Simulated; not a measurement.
# K4GaP2, Hartree-Fock: a self-consistent calculation at fixed positions

Program: an electronic-structure code (development build), plane waves with its own PAW datasets. The cell is a known structure type with other elements put in, then strained and with its atoms displaced. It was generated, and needn't be a real material.

## Input

Lengths are in Å, energies in eV and positions fractional. Keys for the starting density, mixing and convergence are left out.

```yaml
crystal:
  lattice:
    - [2.992671, 4.973791, -0.127608]
    - [-2.698336, 4.803856, -0.099378]
    - [-0.142875, -3.467015, 9.111094]
  atoms:
    - { symbol: K, position: [0.400142, 0.380541, 0.166688] }
    - { symbol: K, position: [0.608593, 0.604449, 0.832211] }
    - { symbol: Ga, position: [0.005807, 0.987467, 0.001174] }
    - { symbol: P, position: [0.088092, 0.100095, 0.267061] }
    - { symbol: P, position: [0.921365, 0.908061, 0.734172] }
    - { symbol: K, position: [0.215431, 0.20169, 0.622334] }
    - { symbol: K, position: [0.790667, 0.795945, 0.376462] }
kpoints:
  mp_grid: { grid: [3, 3, 1], shift: [0, 0, 0] }
magnetization:
  spin_polarized: false
scf:
  occupations: { method: fermi_dirac }
hamiltonian:
  pseudopotentials: { kind: paw }
  xc: hf
basis:
  ecutwfc: 420
```

## Result

The hybrid ran on the mesh above. Its free energy and density were then corrected to a 4×4×2 mesh, by adding the change that a PBE run showed between the two meshes.

- Free energy: -11318.1116 eV per cell, -1616.8731 eV per atom (its zero depends on the PAW datasets)
- Valence electrons: 59
- k-points at the start of the run: 5
- Spin: not polarised

Electrons near each atom are the smooth valence density's integral over a sphere (radii in Å: K 1.40, Ga 1.40, P 1.39). The spheres may overlap, only waves up to 11 Å⁻¹ are summed, and the values aren't ionic charges.

| Atom | Electrons |
|---|---|
| K 1 | 7.83 |
| K 2 | 7.84 |
| Ga 3 | 11.78 |
| P 4 | 4.33 |
| P 5 | 4.32 |
| K 6 | 7.83 |
| K 7 | 7.83 |

Long-wave Fourier components of the smooth valence density, as its integral over the cell times exp(-iG·r), in electrons:

| h k l | d, Å | Re | Im |
|---|---|---|---|
| 0 0 1 | 9.028 | 7.76 | -0.10 |
| 1 0 0 | 4.931 | 9.73 | -0.37 |
| 1 1 -1 | 4.840 | 10.7 | 0.01 |
| 1 0 -1 | 4.774 | 4.16 | -0.28 |
| 0 1 0 | 4.702 | 10.3 | 0.26 |
| 0 1 -1 | 4.537 | 4.73 | 0.98 |
| 1 1 0 | 4.524 | 5.10 | 0.47 |
| 0 0 2 | 4.514 | -2.74 | -0.15 |
| 1 1 -2 | 4.047 | 0.81 | 0.49 |
| 1 0 1 | 3.987 | 1.58 | -0.25 |
| 0 1 1 | 3.881 | 0.47 | 0.38 |
| 1 0 -2 | 3.749 | 27.4 | -0.84 |
| 0 1 -2 | 3.616 | 27.2 | 1.48 |
| 1 1 1 | 3.545 | 27.2 | 0.77 |

This state isn't known to be the ground state.
